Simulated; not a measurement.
# Ru2Te4, a composed functional: a self-consistent calculation at fixed positions

Program: an electronic-structure code (development build), plane waves with its own PAW datasets. The cell is a known structure type with other elements put in, at an estimated volume. It was generated, and needn't be a real material.

## Input

Lengths are in Å, energies in eV and positions fractional. Keys for the starting density, mixing and convergence are left out.

```yaml
crystal:
  lattice:
    - [6.35748788, 0.0, 0.0]
    - [0.0, 6.35748788, 0.0]
    - [0.0, 0.0, 4.3968419]
  atoms:
    - { symbol: Ru, position: [0.0, 0.0, 0.0] }
    - { symbol: Ru, position: [0.5, 0.5, 0.5] }
    - { symbol: Te, position: [0.3058, 0.3058, 0.0] }
    - { symbol: Te, position: [0.1942, 0.8058, 0.5] }
    - { symbol: Te, position: [0.6942, 0.6942, 0.0] }
    - { symbol: Te, position: [0.8058, 0.1942, 0.5] }
kpoints:
  mp_grid: { grid: [2, 2, 3], shift: [0, 0, 0] }
magnetization:
  spin_polarized: false
scf:
  occupations: { method: fermi_dirac }
hamiltonian:
  pseudopotentials: { kind: paw }
  xc: { exchange: pbe, correlation: pbe, exx: { coeff: 0.257 } }
basis:
  ecutwfc: 420
```

## Result

The hybrid ran on the mesh above. Its free energy and density were then corrected to a 3×3×4 mesh, by adding the change that a PBE run showed between the two meshes.

- Free energy: -39693.0669 eV per cell, -6615.5111 eV per atom (its zero depends on the PAW datasets)
- Valence electrons: 96
- k-points at the start of the run: 6
- Spin: not polarised

Electrons near each atom are the smooth valence density's integral over a sphere (radii in Å: Ru 1.40, Te 1.40). The spheres may overlap, only waves up to 11 Å⁻¹ are summed, and the values aren't ionic charges.

| Atom | Electrons |
|---|---|
| Ru 1 | 14.91 |
| Ru 2 | 14.91 |
| Te 3 | 13.98 |
| Te 4 | 13.98 |
| Te 5 | 13.98 |
| Te 6 | 13.98 |

Long-wave Fourier components of the smooth valence density, as its integral over the cell times exp(-iG·r), in electrons:

| h k l | d, Å | Re | Im |
|---|---|---|---|
| 1 1 0 | 4.495 | 30.9 | 0.00 |
| 1 -1 0 | 4.495 | 30.9 | 0.00 |
| 0 1 1 | 3.616 | 7.52 | 0.00 |
| 0 1 -1 | 3.616 | 7.52 | 0.00 |
| 1 0 1 | 3.616 | 7.52 | 0.00 |
| 1 0 -1 | 3.616 | 7.52 | 0.00 |
| 0 2 0 | 3.179 | -9.66 | 0.00 |
| 2 0 0 | 3.179 | -9.66 | 0.00 |
| 1 1 1 | 3.143 | -34.1 | 0.00 |
| 1 1 -1 | 3.143 | -34.1 | 0.00 |
| 1 -1 1 | 3.143 | 34.1 | 0.00 |
| 1 -1 -1 | 3.143 | 34.1 | 0.00 |
| 1 2 0 | 2.843 | 21.6 | 0.00 |
| 1 -2 0 | 2.843 | -21.6 | 0.00 |

This state isn't known to be the ground state.
